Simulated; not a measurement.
# Cd24Sc8, PBE: a self-consistent calculation at fixed positions

Program: an electronic-structure code (development build), plane waves with its own PAW datasets. The cell is a crystal's, with a point defect. It was generated, and needn't be a real material.

## Input

Lengths are in Å, energies in eV and positions fractional. Keys for the starting density, mixing and convergence are left out.

```yaml
crystal:
  lattice:
    - [7.192271, -0.027191, 4.805367]
    - [3.625904, -5.33086, -4.819947]
    - [3.601973, 5.323274, -9.64944]
  atoms:
    - { symbol: Cd, position: [0.572484, 0.607909, 0.821285] }
    - { symbol: Cd, position: [0.250794, 0.86523, 0.058094] }
    - { symbol: Cd, position: [0.979339, 0.146718, 0.308161] }
    - { symbol: Cd, position: [0.773526, 0.389298, 0.545236] }
    - { symbol: Cd, position: [0.259538, 0.624467, 0.451829] }
    - { symbol: Cd, position: [0.049838, 0.853468, 0.718348] }
    - { symbol: Cd, position: [0.729732, 0.121495, 0.929113] }
    - { symbol: Cd, position: [0.452372, 0.342662, 0.163919] }
    - { symbol: Cd, position: [0.358417, 0.061771, 0.76001] }
    - { symbol: Cd, position: [0.04799, 0.221291, 0.027089] }
    - { symbol: Cd, position: [0.835121, 0.478525, 0.314918] }
    - { symbol: Cd, position: [0.631856, 0.742941, 0.528658] }
    - { symbol: Cd, position: [0.479749, 0.248675, 0.483574] }
    - { symbol: Cd, position: [0.205506, 0.523515, 0.716538] }
    - { symbol: Cd, position: [0.913059, 0.760224, 0.945182] }
    - { symbol: Cd, position: [0.653333, 0.016043, 0.196042] }
    - { symbol: Sc, position: [0.123831, 0.440506, 0.205751] }
    - { symbol: Sc, position: [0.672609, 0.954268, 0.724511] }
    - { symbol: Sc, position: [0.426594, 0.217326, 0.957965] }
    - { symbol: Sc, position: [0.92336, 0.716108, 0.467499] }
    - { symbol: Sc, position: [0.143311, 0.288055, 0.517815] }
    - { symbol: Sc, position: [0.60053, 0.771075, 0.044582] }
    - { symbol: Sc, position: [0.357414, 0.997639, 0.301329] }
    - { symbol: Cd, position: [0.866151, 0.532337, 0.773917] }
    - { symbol: Sc, position: [0.278789, 0.871864, 0.550657] }
    - { symbol: Cd, position: [0.028163, 0.161651, 0.81403] }
    - { symbol: Cd, position: [0.792325, 0.398397, 0.06392] }
    - { symbol: Cd, position: [0.475637, 0.625054, 0.327019] }
    - { symbol: Cd, position: [0.522842, 0.364662, 0.683433] }
    - { symbol: Cd, position: [0.216807, 0.604278, 0.933264] }
    - { symbol: Cd, position: [0.990945, 0.836274, 0.22691] }
    - { symbol: Cd, position: [0.712445, 0.079384, 0.429673] }
kpoints:
  mp_grid: { grid: [2, 3, 2], shift: [0.5, 0.5, 0.5] }
magnetization:
  spin_polarized: false
scf:
  occupations: { method: fermi_dirac }
  lower_state_search: "off"
hamiltonian:
  pseudopotentials: { kind: paw }
  xc: pbe
basis:
  ecutwfc: 420
```

## Result

- Free energy: -215194.5440 eV per cell, -6724.8295 eV per atom (its zero depends on the PAW datasets)
- Energy extrapolated to zero smearing: -215194.2190 eV per cell
- Valence electrons: 568
- k-points at the start of the run: 6
- Spin: not polarised

Electrons near each atom are the smooth valence density's integral over a sphere (radii in Å: Cd 1.40, Sc 1.40). The spheres may overlap, only waves up to 11 Å⁻¹ are summed, and the values aren't ionic charges.

| Atom | Electrons |
|---|---|
| Cd 1 | 18.79 |
| Cd 2 | 18.71 |
| Cd 3 | 18.84 |
| Cd 4 | 18.83 |
| Cd 5 | 18.99 |
| Cd 6 | 18.79 |
| Cd 7 | 18.80 |
| Cd 8 | 18.77 |
| Cd 9 | 18.80 |
| Cd 10 | 18.80 |
| Cd 11 | 18.81 |
| Cd 12 | 18.86 |
| Cd 13 | 18.86 |
| Cd 14 | 18.79 |
| Cd 15 | 18.79 |
| Cd 16 | 18.81 |
| Sc 17 | 9.39 |
| Sc 18 | 9.41 |
| Sc 19 | 9.44 |
| Sc 20 | 9.47 |
| Sc 21 | 9.39 |
| Sc 22 | 9.30 |
| Sc 23 | 9.41 |
| Cd 24 | 18.72 |
| Sc 25 | 9.49 |
| Cd 26 | 18.73 |
| Cd 27 | 18.77 |
| Cd 28 | 18.78 |
| Cd 29 | 18.81 |
| Cd 30 | 18.79 |
| Cd 31 | 18.73 |
| Cd 32 | 18.82 |

Long-wave Fourier components of the smooth valence density, as its integral over the cell times exp(-iG·r), in electrons:

| h k l | d, Å | Re | Im |
|---|---|---|---|
| 0 0 1 | 10.624 | 2.91 | 12.6 |
| 1 0 0 | 8.402 | 5.21 | 25.7 |
| 0 1 0 | 7.530 | -22.9 | -9.01 |
| 0 1 1 | 7.513 | 10.6 | -22.9 |
| 1 0 -1 | 7.498 | 21.8 | -9.48 |
| 1 1 0 | 5.982 | 32.9 | 14.6 |
| 1 0 1 | 5.948 | 54.7 | -6.26 |
| 1 -1 -1 | 5.725 | -26.5 | -11.9 |
| 1 1 1 | 5.483 | -2.94 | -18.2 |
| 0 1 -1 | 5.324 | 29.9 | 12.8 |
| 0 0 2 | 5.312 | -6.57 | 27.0 |
| 0 1 2 | 5.306 | -20.5 | -0.96 |
| 1 -1 0 | 5.295 | -17.5 | -14.6 |
| 1 0 -2 | 5.056 | -1.77 | -8.34 |

This state isn't known to be the ground state.
